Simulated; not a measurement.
# PO5H3, r2SCAN: a self-consistent calculation at fixed positions

Program: an electronic-structure code (development build), plane waves with its own PAW datasets. The system is an isolated atom, molecule or cluster in a periodic box.

## Input

Lengths are in Å, energies in eV and positions fractional. Keys for the starting density, mixing and convergence are left out.

```yaml
crystal:
  lattice:
    - [15.201854, 0.0, 0.0]
    - [0.0, 12.738855, 0.0]
    - [0.0, 0.0, 15.117101]
  atoms:
    - { symbol: P, position: [0.358013299, 0.453206744, 0.40012279] }
    - { symbol: O, position: [0.408327026, 0.458220214, 0.50645969] }
    - { symbol: O, position: [0.472811101, 0.519687056, 0.499224418] }
    - { symbol: O, position: [0.542532641, 0.461853664, 0.503629042] }
    - { symbol: O, position: [0.569578504, 0.477880358, 0.59056095] }
    - { symbol: O, position: [0.639694013, 0.534302335, 0.584702577] }
    - { symbol: H, position: [0.363946475, 0.557311565, 0.377871007] }
    - { symbol: H, position: [0.4327267, 0.427233523, 0.360020487] }
    - { symbol: H, position: [0.641986701, 0.572766477, 0.639979513] }
kpoints:
  mp_grid: { grid: [1, 1, 1], shift: [0.0, 0.0, 0.0] }
magnetization:
  spin_polarized: false
scf:
  occupations: { method: fermi_dirac }
  lower_state_search: "off"
hamiltonian:
  pseudopotentials: { kind: paw }
  xc: r2scan
basis:
  ecutwfc: 500
```

## Result

- Free energy: -3634.4182 eV per cell, -403.8242 eV per atom (its zero depends on the PAW datasets)
- Energy extrapolated to zero smearing: -3634.4182 eV per cell
- Valence electrons: 38
- k-points at the start of the run: 1
- Spin: not polarised

Electrons near each atom are the smooth valence density's integral over a sphere (radii in Å: P 1.39, O 0.95, H 0.66). The spheres may overlap, only waves up to 11 Å⁻¹ are summed, and the values aren't ionic charges.

| Atom | Electrons |
|---|---|
| P 1 | 5.33 |
| O 2 | 6.10 |
| O 3 | 6.37 |
| O 4 | 6.09 |
| O 5 | 6.11 |
| O 6 | 6.14 |
| H 7 | 0.79 |
| H 8 | 0.83 |
| H 9 | 1.05 |

Long-wave Fourier components of the smooth valence density, as its integral over the cell times exp(-iG·r), in electrons:

| h k l | d, Å | Re | Im |
|---|---|---|---|
| 1 0 0 | 15.202 | -30.8 | 0.28 |
| 0 0 1 | 15.117 | -33.8 | 3.06 |
| 0 1 0 | 12.739 | -36.0 | -2.91 |
| 1 0 1 | 10.719 | 20.8 | -2.90 |
| 1 0 -1 | 10.719 | 34.6 | 2.57 |
| 1 1 0 | 9.764 | 27.0 | 2.05 |
| 1 -1 0 | 9.764 | 31.4 | -3.13 |
| 0 1 1 | 9.741 | 30.8 | -0.50 |
| 0 1 -1 | 9.741 | 33.2 | 5.82 |
| 1 1 1 | 8.202 | -17.5 | 0.84 |
| 1 1 -1 | 8.202 | -31.6 | -4.82 |
| 1 -1 1 | 8.202 | -22.4 | 5.46 |
| 1 -1 -1 | 8.202 | -33.9 | 0.01 |
| 2 0 0 | 7.601 | 14.5 | -0.91 |

This state isn't known to be the ground state.
